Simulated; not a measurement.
# Ga4H4Ge4Ca4, a composed functional: a self-consistent calculation at fixed positions

Program: an electronic-structure code (development build), plane waves with its own PAW datasets. The cell is a slab in vacuum. It was generated, and needn't be a real material.

## Input

Lengths are in Å, energies in eV and positions fractional. Keys for the starting density, mixing and convergence are left out.

```yaml
crystal:
  lattice:
    - [6.319029, 0.0, 0.0]
    - [1.610218, -4.083777, 0.0]
    - [0.0, 0.0, 20.770717]
  atoms:
    - { symbol: Ga, position: [0.727203, 0.883235, 0.114389] }
    - { symbol: Ga, position: [0.097677, 0.146134, 0.24897] }
    - { symbol: Ga, position: [0.459941, 0.428662, 0.390254] }
    - { symbol: Ga, position: [0.828561, 0.689006, 0.519562] }
    - { symbol: H, position: [0.131308, 0.730444, 0.019983] }
    - { symbol: H, position: [0.508137, 0.986948, 0.160224] }
    - { symbol: H, position: [0.852691, 0.260476, 0.303359] }
    - { symbol: H, position: [0.240408, 0.500548, 0.439016] }
    - { symbol: Ge, position: [0.717186, 0.41301, 0.043102] }
    - { symbol: Ge, position: [0.055873, 0.67743, 0.180918] }
    - { symbol: Ge, position: [0.443787, 0.955064, 0.321806] }
    - { symbol: Ge, position: [0.783222, 0.223089, 0.456941] }
    - { symbol: Ca, position: [0.208502, 0.136207, 0.077612] }
    - { symbol: Ca, position: [0.568518, 0.436594, 0.215992] }
    - { symbol: Ca, position: [0.954564, 0.689473, 0.355166] }
    - { symbol: Ca, position: [0.306447, 0.936601, 0.491939] }
kpoints:
  mp_grid: { grid: [3, 5, 1], shift: [0.5, 0.5, 0.0] }
magnetization:
  spin_polarized: false
scf:
  occupations: { method: fermi_dirac }
  lower_state_search: "off"
hamiltonian:
  pseudopotentials: { kind: paw }
  xc: { exchange: { slater: 0.36, rpbe: 0.64 }, correlation: pbe }
basis:
  ecutwfc: 420
```

## Result

- Free energy: -39264.6402 eV per cell, -2454.0400 eV per atom (its zero depends on the PAW datasets)
- Energy extrapolated to zero smearing: -39264.5344 eV per cell
- Valence electrons: 152
- k-points at the start of the run: 8
- Spin: not polarised

Electrons near each atom are the smooth valence density's integral over a sphere (radii in Å: Ga 1.40, H 0.66, Ge 1.40, Ca 1.40). The spheres may overlap, only waves up to 11 Å⁻¹ are summed, and the values aren't ionic charges.

| Atom | Electrons |
|---|---|
| Ga 1 | 12.29 |
| Ga 2 | 12.09 |
| Ga 3 | 12.29 |
| Ga 4 | 11.87 |
| H 5 | 0.54 |
| H 6 | 0.68 |
| H 7 | 0.62 |
| H 8 | 0.66 |
| Ge 9 | 12.63 |
| Ge 10 | 12.98 |
| Ge 11 | 12.93 |
| Ge 12 | 13.01 |
| Ca 13 | 8.38 |
| Ca 14 | 8.44 |
| Ca 15 | 8.44 |
| Ca 16 | 8.38 |

Long-wave Fourier components of the smooth valence density, as the integral over the cell of the density times exp(-iG·r), in electrons:

| h k l | d, Å | Re | Im |
|---|---|---|---|
| 0 0 1 | 20.771 | -17.9 | -85.1 |
| 0 0 2 | 10.385 | 13.9 | -4.38 |
| 0 0 3 | 6.924 | -16.6 | -24.0 |
| 1 0 0 | 5.879 | 2.31 | 17.5 |
| 1 0 1 | 5.656 | 3.14 | 0.30 |
| 1 0 -1 | 5.656 | 7.40 | 0.79 |
| 0 0 4 | 5.193 | 9.85 | -6.69 |
| 1 0 2 | 5.116 | 7.27 | 9.54 |
| 1 0 -2 | 5.116 | -12.9 | 42.2 |
| 1 0 3 | 4.481 | -2.03 | 2.54 |
| 1 0 -3 | 4.481 | -35.2 | -22.0 |
| 0 0 5 | 4.154 | -11.7 | -8.37 |
| 1 1 0 | 4.140 | -1.88 | -6.28 |
| 0 1 0 | 4.084 | 0.60 | 1.64 |

This state isn't known to be the ground state.
